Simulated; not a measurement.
# Fe4Ti4O12, PBE +U: a self-consistent calculation at fixed positions

Program: an electronic-structure code (development build), plane waves with its own PAW datasets. The cell matches entry 9006335 of the Crystallography Open Database, at 0.972 times its volume per atom.

## Input

Lengths are in Å, energies in eV and positions fractional. Keys for the starting density, mixing and convergence are left out.

```yaml
crystal:
  lattice:
    - [0.0, 2.93033843, 9.08779779]
    - [-2.537749, -1.46516921, 9.08779779]
    - [2.537749, -1.46516921, 9.08779779]
  atoms:
    - { symbol: Fe, position: [0.14355, 0.14355, 0.14355] }
    - { symbol: Fe, position: [0.64355, 0.64355, 0.64355] }
    - { symbol: Fe, position: [0.39355, 0.39355, 0.39355] }
    - { symbol: Fe, position: [0.89355, 0.89355, 0.89355] }
    - { symbol: Ti, position: [0.0, 0.0, 0.0] }
    - { symbol: Ti, position: [0.5, 0.5, 0.5] }
    - { symbol: Ti, position: [0.25, 0.25, 0.25] }
    - { symbol: Ti, position: [0.75, 0.75, 0.75] }
    - { symbol: O, position: [0.37665, 0.98715, 0.73235] }
    - { symbol: O, position: [0.87665, 0.48715, 0.23235] }
    - { symbol: O, position: [0.23235, 0.87665, 0.48715] }
    - { symbol: O, position: [0.73235, 0.37665, 0.98715] }
    - { symbol: O, position: [0.48715, 0.23235, 0.87665] }
    - { symbol: O, position: [0.98715, 0.73235, 0.37665] }
    - { symbol: O, position: [0.23715, 0.62665, 0.98235] }
    - { symbol: O, position: [0.73715, 0.12665, 0.48235] }
    - { symbol: O, position: [0.12665, 0.48235, 0.73715] }
    - { symbol: O, position: [0.62665, 0.98235, 0.23715] }
    - { symbol: O, position: [0.48235, 0.73715, 0.12665] }
    - { symbol: O, position: [0.98235, 0.23715, 0.62665] }
kpoints:
  mp_grid: { grid: [4, 4, 4], shift: [0.5, 0.5, 0.5] }
magnetization:
  spin_polarized: true
scf:
  occupations: { method: cold, width: 0.0445 }
hamiltonian:
  pseudopotentials: { kind: paw }
  xc: pbe
  hubbard:
    projectors: all-electron-ortho-atomic
    sites:
      - { species: Fe, l: d, u_eff: 1.31 }
      - { species: Ti, l: d, u_eff: 5.84 }
basis:
  ecutwfc: 420
```

## Result

- Free energy: -34721.5903 eV per cell, -1736.0795 eV per atom (its zero depends on the PAW datasets)
- Energy extrapolated to zero smearing: -34721.5903 eV per cell
- Valence electrons: 184
- k-points at the start of the run: 32 (the crystal's symmetry wasn't imposed)
- Spin: collinear
- Total spin moment of the cell: about 0.0 μB

Electrons near each atom are the smooth valence density's integral over a sphere (radii in Å: Fe 1.40, Ti 1.40, O 0.95). The spheres may overlap, only waves up to 11 Å⁻¹ are summed, and the values aren't ionic charges. The spin moments are the program's own, from other spheres that don't overlap.

| Atom | Electrons | Spin moment, μB |
|---|---|---|
| Fe 1 | 15.66 | -3.28 |
| Fe 2 | 15.66 | -3.28 |
| Fe 3 | 15.66 | 3.28 |
| Fe 4 | 15.66 | 3.28 |
| Ti 5 | 11.94 | 0.04 |
| Ti 6 | 11.94 | 0.04 |
| Ti 7 | 11.94 | -0.04 |
| Ti 8 | 11.94 | -0.04 |
| O 9 | 5.81 | 0.01 |
| O 10 | 5.81 | 0.01 |
| O 11 | 5.80 | 0.00 |
| O 12 | 5.80 | 0.00 |
| O 13 | 5.80 | 0.01 |
| O 14 | 5.80 | 0.01 |
| O 15 | 5.80 | 0.00 |
| O 16 | 5.80 | 0.00 |
| O 17 | 5.80 | -0.01 |
| O 18 | 5.80 | -0.01 |
| O 19 | 5.81 | -0.01 |
| O 20 | 5.81 | -0.01 |

Long-wave Fourier components of the smooth valence density, as its integral over the cell times exp(-iG·r), in electrons:

| h k l | d, Å | Re | Im |
|---|---|---|---|
| 1 1 2 | 3.694 | -4.91 | 26.6 |
| 1 2 1 | 3.694 | -4.97 | 26.6 |
| 2 1 1 | 3.694 | -4.91 | 26.6 |
| 3 2 3 | 2.693 | 44.4 | -35.5 |
| 3 3 2 | 2.693 | 44.3 | -35.4 |
| 2 3 3 | 2.693 | 44.3 | -35.4 |
| 0 1 -1 | 2.538 | 43.3 | 0.00 |
| 1 -1 0 | 2.538 | 43.3 | 0.00 |
| 1 0 -1 | 2.538 | 43.1 | 0.00 |
| 3 3 4 | 2.317 | 0.00 | -0.04 |
| 4 3 3 | 2.317 | 0.00 | 0.04 |
| 4 4 4 | 2.272 | -16.3 | 8.37 |
| 2 1 3 | 2.216 | 31.6 | 12.1 |
| 2 3 1 | 2.216 | -31.6 | -12.1 |

This state isn't known to be the ground state.
